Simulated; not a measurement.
# Sb8Th4, PBE: a self-consistent calculation at fixed positions

Program: an electronic-structure code (development build), plane waves with its own PAW datasets. The cell is disordered. It was generated, and needn't be a real material.

## Input

Lengths are in Å, energies in eV and positions fractional. Keys for the starting density, mixing and convergence are left out.

```yaml
crystal:
  lattice:
    - [7.358644, -0.651842, -1.991796]
    - [1.091556, 6.881353, 0.720444]
    - [-0.686446, 0.043141, 7.054098]
  atoms:
    - { symbol: Sb, position: [0.908727, 0.482124, 0.889578] }
    - { symbol: Sb, position: [0.057031, 0.300017, 0.28638] }
    - { symbol: Sb, position: [0.662402, 0.319317, 0.135771] }
    - { symbol: Sb, position: [0.590159, 0.695268, 0.933896] }
    - { symbol: Th, position: [0.737974, 0.810407, 0.453474] }
    - { symbol: Th, position: [0.511361, 0.162207, 0.70226] }
    - { symbol: Th, position: [0.953906, 0.921377, 0.965134] }
    - { symbol: Th, position: [0.194367, 0.55693, 0.660384] }
    - { symbol: Sb, position: [0.901439, 0.232994, 0.587125] }
    - { symbol: Sb, position: [0.340762, 0.602911, 0.135792] }
    - { symbol: Sb, position: [0.382322, 0.011482, 0.089191] }
    - { symbol: Sb, position: [0.234242, 0.926593, 0.399013] }
kpoints:
  mp_grid: { grid: [3, 3, 3], shift: [0.0, 0.0, 0.0] }
magnetization:
  spin_polarized: false
scf:
  occupations: { method: fermi_dirac }
  lower_state_search: "off"
hamiltonian:
  pseudopotentials: { kind: paw }
  xc: pbe
basis:
  ecutwfc: 420
```

## Result

- Free energy: -104809.4665 eV per cell, -8734.1222 eV per atom (its zero depends on the PAW datasets)
- Energy extrapolated to zero smearing: -104809.2755 eV per cell
- Valence electrons: 168
- k-points at the start of the run: 14
- Spin: not polarised

Electrons near each atom are the smooth valence density's integral over a sphere (radii in Å: Sb 1.40, Th 1.40). The spheres may overlap, only waves up to 11 Å⁻¹ are summed, and the values aren't ionic charges.

| Atom | Electrons |
|---|---|
| Sb 1 | 13.26 |
| Sb 2 | 13.27 |
| Sb 3 | 13.20 |
| Sb 4 | 13.25 |
| Th 5 | 8.48 |
| Th 6 | 8.56 |
| Th 7 | 8.61 |
| Th 8 | 8.61 |
| Sb 9 | 13.25 |
| Sb 10 | 13.19 |
| Sb 11 | 13.23 |
| Sb 12 | 13.30 |

Long-wave Fourier components of the smooth valence density, as its integral over the cell times exp(-iG·r), in electrons:

| h k l | d, Å | Re | Im |
|---|---|---|---|
| 1 0 0 | 7.138 | 2.81 | -0.79 |
| 0 1 0 | 6.953 | -3.49 | -5.40 |
| 0 0 1 | 6.588 | 18.4 | -10.8 |
| 1 0 -1 | 6.038 | -2.27 | 0.61 |
| 1 1 0 | 5.186 | 3.36 | -27.8 |
| 0 1 1 | 5.082 | -18.4 | 3.70 |
| 1 -1 0 | 4.798 | -21.7 | 7.80 |
| 1 -1 -1 | 4.651 | 2.29 | -9.17 |
| 0 1 -1 | 4.530 | -11.0 | 19.4 |
| 1 1 -1 | 4.473 | 12.7 | 7.57 |
| 1 0 1 | 4.156 | -37.8 | 13.6 |
| 1 1 1 | 3.767 | -11.8 | -13.6 |
| 2 0 -1 | 3.751 | 22.9 | -7.00 |
| 2 0 0 | 3.569 | 1.98 | 9.10 |

This state isn't known to be the ground state.
